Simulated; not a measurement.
# Rh4S2, a composed functional: a self-consistent calculation at fixed positions

Program: an electronic-structure code (development build), plane waves with its own PAW datasets. The cell is a known structure type with other elements put in, at an estimated volume. It was generated, and needn't be a real material.

## Input

Lengths are in Å, energies in eV and positions fractional. Keys for the starting density, mixing and convergence are left out.

```yaml
crystal:
  lattice:
    - [3.359113, 0.0, 0.0]
    - [0.0, 5.421669, 0.0]
    - [0.0, 0.0, 5.114069]
  atoms:
    - { symbol: Rh, position: [0.0, 0.325, 0.261] }
    - { symbol: Rh, position: [0.5, 0.175, 0.761] }
    - { symbol: Rh, position: [0.0, 0.675, 0.739] }
    - { symbol: Rh, position: [0.5, 0.825, 0.239] }
    - { symbol: S, position: [0.0, 0.0, 0.0] }
    - { symbol: S, position: [0.5, 0.5, 0.5] }
kpoints:
  mp_grid: { grid: [5, 4, 4], shift: [0.0, 0.5, 0.0] }
magnetization:
  spin_polarized: false
scf:
  occupations: { method: fermi_dirac }
  lower_state_search: "off"
hamiltonian:
  pseudopotentials: { kind: paw }
  xc: { exchange: r2scan, correlation: pbe }
basis:
  ecutwfc: 500
```

## Result

- Free energy: -27471.5823 eV per cell, -4578.5971 eV per atom (its zero depends on the PAW datasets)
- Energy extrapolated to zero smearing: -27471.5400 eV per cell
- Valence electrons: 80
- k-points at the start of the run: 18
- Spin: not polarised

Electrons near each atom are the smooth valence density's integral over a sphere (radii in Å: Rh 1.40, S 1.32). The spheres may overlap, only waves up to 11 Å⁻¹ are summed, and the values aren't ionic charges.

| Atom | Electrons |
|---|---|
| Rh 1 | 16.46 |
| Rh 2 | 16.46 |
| Rh 3 | 16.46 |
| Rh 4 | 16.46 |
| S 5 | 6.23 |
| S 6 | 6.23 |

Long-wave Fourier components of the smooth valence density, as its integral over the cell times exp(-iG·r), in electrons:

| h k l | d, Å | Re | Im |
|---|---|---|---|
| 0 1 1 | 3.720 | 8.25 | 0.00 |
| 0 1 -1 | 3.720 | 8.25 | 0.00 |
| 1 1 0 | 2.856 | -13.9 | 0.00 |
| 1 -1 0 | 2.856 | -13.9 | 0.00 |
| 1 0 1 | 2.808 | 1.71 | 0.00 |
| 1 0 -1 | 2.808 | 1.71 | 0.00 |
| 0 2 0 | 2.711 | -18.8 | 0.00 |
| 0 0 2 | 2.557 | -32.8 | 0.00 |
| 1 1 1 | 2.493 | -32.0 | 0.00 |
| 1 1 -1 | 2.493 | 32.0 | 0.00 |
| 1 -1 1 | 2.493 | 32.0 | 0.00 |
| 1 -1 -1 | 2.493 | -32.0 | 0.00 |
| 0 2 1 | 2.395 | 27.6 | 0.00 |
| 0 2 -1 | 2.395 | -27.6 | 0.00 |

This state isn't known to be the ground state.
